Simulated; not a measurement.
# La2O6Ti2, LDA +U: a self-consistent calculation at fixed positions

Program: an electronic-structure code (development build), plane waves with its own PAW datasets. The cell is a known structure type with other elements put in, at an estimated volume. It was generated, and needn't be a real material.

## Input

Lengths are in Å, energies in eV and positions fractional. Keys for the starting density, mixing and convergence are left out.

```yaml
crystal:
  lattice:
    - [3.88362638, 0.0, 0.0]
    - [0.0, 7.76725276, 0.0]
    - [0.0, 0.0, 3.88362638]
  atoms:
    - { symbol: La, position: [0.0, 0.0, 0.0] }
    - { symbol: La, position: [0.0, 0.5, 0.0] }
    - { symbol: O, position: [0.5, 0.25, 0.0] }
    - { symbol: O, position: [0.5, 0.75, 0.0] }
    - { symbol: O, position: [0.0, 0.25, 0.5] }
    - { symbol: O, position: [0.0, 0.75, 0.5] }
    - { symbol: O, position: [0.5, 0.0, 0.5] }
    - { symbol: O, position: [0.5, 0.5, 0.5] }
    - { symbol: Ti, position: [0.5, 0.25, 0.5] }
    - { symbol: Ti, position: [0.5, 0.75, 0.5] }
kpoints:
  mp_grid: { grid: [5, 3, 5], shift: [0.5, 0.0, 0.5] }
magnetization:
  spin_polarized: true
scf:
  occupations: { method: cold, width: 0.0118 }
hamiltonian:
  pseudopotentials: { kind: paw }
  xc: lda
  hubbard:
    projectors: all-electron-ortho-atomic
    sites:
      - { species: Ti, l: d, u_eff: 6.79 }
      - { species: O, l: p, u_eff: 0.0 }
    v: [{ species: [Ti, O], l: [d, p], v: 0.55, r_cut: 2.33 }]
basis:
  ecutwfc: 420
```

## Result

- Free energy: -20392.8196 eV per cell, -2039.2820 eV per atom (its zero depends on the PAW datasets)
- Energy extrapolated to zero smearing: -20392.8196 eV per cell
- Valence electrons: 82
- k-points at the start of the run: 38 (the crystal's symmetry wasn't imposed)
- Spin: collinear
- Total spin moment of the cell: about 0.0 μB

Electrons near each atom are the smooth valence density's integral over a sphere (radii in Å: La 1.40, O 0.95, Ti 1.40). The spheres may overlap, only waves up to 11 Å⁻¹ are summed, and the values aren't ionic charges. The spin moments are the program's own, from other spheres that don't overlap.

| Atom | Electrons | Spin moment, μB |
|---|---|---|
| La 1 | 8.13 | 0.00 |
| La 2 | 8.13 | 0.00 |
| O 3 | 5.77 | 0.01 |
| O 4 | 5.77 | -0.01 |
| O 5 | 5.77 | 0.01 |
| O 6 | 5.77 | -0.01 |
| O 7 | 5.77 | 0.00 |
| O 8 | 5.77 | 0.00 |
| Ti 9 | 12.34 | -0.64 |
| Ti 10 | 12.34 | 0.64 |

Long-wave Fourier components of the smooth valence density, as its integral over the cell times exp(-iG·r), in electrons:

| h k l | d, Å | Re | Im |
|---|---|---|---|
| 0 0 1 | 3.884 | -16.1 | 0.00 |
| 0 2 0 | 3.884 | -15.9 | 0.00 |
| 1 0 0 | 3.884 | -16.1 | 0.00 |
| 0 2 1 | 2.746 | 11.8 | 0.00 |
| 0 2 -1 | 2.746 | 11.8 | 0.00 |
| 1 0 1 | 2.746 | 11.8 | 0.00 |
| 1 0 -1 | 2.746 | 11.8 | 0.00 |
| 1 2 0 | 2.746 | 11.8 | 0.00 |
| 1 -2 0 | 2.746 | 11.8 | 0.00 |
| 1 1 1 | 2.589 | 0.00 | -0.18 |
| 1 1 -1 | 2.589 | 0.00 | 0.18 |
| 1 -1 1 | 2.589 | 0.00 | 0.18 |
| 1 -1 -1 | 2.589 | 0.00 | -0.18 |
| 1 2 1 | 2.242 | 14.3 | 0.00 |

This state isn't known to be the ground state.
